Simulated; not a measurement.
# Nb8K3Na, r2SCAN: a self-consistent calculation at fixed positions

Program: an electronic-structure code (development build), plane waves with its own PAW datasets. The cell is a crystal's, with a point defect. It was generated, and needn't be a real material.

## Input

Lengths are in Å, energies in eV and positions fractional. Keys for the starting density, mixing and convergence are left out.

```yaml
crystal:
  lattice:
    - [-0.041751, 6.883488, 0.073043]
    - [6.609804, -0.041751, 0.020028]
    - [1.624426, 1.646291, -5.708429]
  atoms:
    - { symbol: Nb, position: [0.146467, 0.182822, 0.364459] }
    - { symbol: Nb, position: [0.171731, 0.653283, 0.299528] }
    - { symbol: Nb, position: [0.66709, 0.209162, 0.308836] }
    - { symbol: Nb, position: [0.672682, 0.675957, 0.303232] }
    - { symbol: Nb, position: [0.330777, 0.327662, 0.667993] }
    - { symbol: Nb, position: [0.308463, 0.801548, 0.722253] }
    - { symbol: Nb, position: [0.831254, 0.355335, 0.677113] }
    - { symbol: Nb, position: [0.873183, 0.840422, 0.665766] }
    - { symbol: K, position: [0.008223, 0.979524, 0.005606] }
    - { symbol: K, position: [0.001964, 0.491344, 0.006825] }
    - { symbol: K, position: [0.502152, 0.010248, 0.99893] }
    - { symbol: Na, position: [0.511176, 0.493199, 0.00899] }
kpoints:
  mp_grid: { grid: [3, 3, 3], shift: [0.0, 0.5, 0.5] }
magnetization:
  spin_polarized: false
scf:
  occupations: { method: fermi_dirac }
  lower_state_search: "off"
hamiltonian:
  pseudopotentials: { kind: paw }
  xc: r2scan
basis:
  ecutwfc: 500
```

## Result

- Free energy: -42602.9861 eV per cell, -3550.2488 eV per atom (its zero depends on the PAW datasets)
- Energy extrapolated to zero smearing: -42602.7002 eV per cell
- Valence electrons: 140
- k-points at the start of the run: 14
- Spin: not polarised

Electrons near each atom are the smooth valence density's integral over a sphere (radii in Å: Nb 1.40, K 1.40, Na 1.40). The spheres may overlap, only waves up to 11 Å⁻¹ are summed, and the values aren't ionic charges.

| Atom | Electrons |
|---|---|
| Nb 1 | 11.21 |
| Nb 2 | 11.16 |
| Nb 3 | 11.12 |
| Nb 4 | 11.10 |
| Nb 5 | 11.14 |
| Nb 6 | 11.12 |
| Nb 7 | 11.12 |
| Nb 8 | 11.14 |
| K 9 | 8.24 |
| K 10 | 8.30 |
| K 11 | 8.16 |
| Na 12 | 8.69 |

Long-wave Fourier components of the smooth valence density, as its integral over the cell times exp(-iG·r), in electrons:

| h k l | d, Å | Re | Im |
|---|---|---|---|
| 1 0 0 | 6.631 | 4.61 | -1.45 |
| 0 1 0 | 6.361 | -7.19 | -0.79 |
| 0 0 1 | 5.731 | -4.95 | -0.63 |
| 1 0 1 | 5.059 | -0.72 | 3.15 |
| 0 1 1 | 4.983 | -1.08 | 8.88 |
| 1 -1 0 | 4.797 | 0.87 | -4.32 |
| 1 1 0 | 4.409 | 5.82 | 1.97 |
| 1 1 1 | 4.348 | 2.41 | 1.80 |
| 1 0 -1 | 3.854 | -9.60 | -1.67 |
| 0 1 -1 | 3.778 | 1.15 | 2.27 |
| 1 -1 -1 | 3.698 | -7.41 | -0.85 |
| 1 -1 1 | 3.659 | -1.75 | -1.40 |
| 2 0 0 | 3.316 | -4.54 | -2.68 |
| 2 0 1 | 3.276 | -12.5 | -1.66 |

This state isn't known to be the ground state.
